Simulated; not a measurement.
# Sn2Au2Mg2, PBE: a self-consistent calculation at fixed positions

Program: an electronic-structure code (development build), plane waves with its own PAW datasets. The cell is a slab in vacuum. It was generated, and needn't be a real material.

## Input

Lengths are in Å, energies in eV and positions fractional. Keys for the starting density, mixing and convergence are left out.

```yaml
crystal:
  lattice:
    - [4.588601, 0.0, 0.0]
    - [-0.010023, 4.573569, 0.0]
    - [0.0, 0.0, 17.713908]
  atoms:
    - { symbol: Sn, position: [0.124846, 0.869167, 0.046158] }
    - { symbol: Sn, position: [0.629874, 0.382891, 0.229961] }
    - { symbol: Au, position: [0.625775, 0.879148, 0.135936] }
    - { symbol: Au, position: [0.132807, 0.371368, 0.322534] }
    - { symbol: Mg, position: [0.621913, 0.372862, 0.044805] }
    - { symbol: Mg, position: [0.127364, 0.876069, 0.232105] }
kpoints:
  mp_grid: { grid: [4, 4, 1], shift: [0.0, 0.0, 0.0] }
magnetization:
  spin_polarized: false
scf:
  occupations: { method: fermi_dirac }
  lower_state_search: "off"
hamiltonian:
  pseudopotentials: { kind: paw }
  xc: pbe
basis:
  ecutwfc: 420
```

## Result

- Free energy: -42195.0108 eV per cell, -7032.5018 eV per atom (its zero depends on the PAW datasets)
- Energy extrapolated to zero smearing: -42194.9909 eV per cell
- Valence electrons: 86
- k-points at the start of the run: 10
- Spin: not polarised

Electrons near each atom are the smooth valence density's integral over a sphere (radii in Å: Sn 1.40, Au 1.40, Mg 1.40). The spheres may overlap, only waves up to 11 Å⁻¹ are summed, and the values aren't ionic charges.

| Atom | Electrons |
|---|---|
| Sn 1 | 12.18 |
| Sn 2 | 12.22 |
| Au 3 | 17.97 |
| Au 4 | 17.78 |
| Mg 5 | 8.76 |
| Mg 6 | 8.87 |

Long-wave Fourier components of the smooth valence density, as its integral over the cell times exp(-iG·r), in electrons:

| h k l | d, Å | Re | Im |
|---|---|---|---|
| 0 0 1 | 17.714 | 29.5 | -61.0 |
| 0 0 2 | 8.857 | -16.3 | -21.1 |
| 0 0 3 | 5.905 | 8.56 | -2.12 |
| 1 0 0 | 4.589 | -0.39 | -0.48 |
| 0 1 0 | 4.574 | 0.06 | 0.07 |
| 1 0 1 | 4.442 | -10.7 | 10.4 |
| 1 0 -1 | 4.442 | -9.38 | 10.4 |
| 0 0 4 | 4.428 | 6.09 | -19.0 |
| 0 1 1 | 4.428 | 10.1 | 15.8 |
| 0 1 -1 | 4.428 | 15.6 | 10.5 |
| 1 0 2 | 4.074 | 16.2 | 19.5 |
| 1 0 -2 | 4.074 | -20.2 | -15.2 |
| 0 1 2 | 4.064 | 26.2 | -10.8 |
| 0 1 -2 | 4.064 | -11.1 | 26.0 |

This state isn't known to be the ground state.
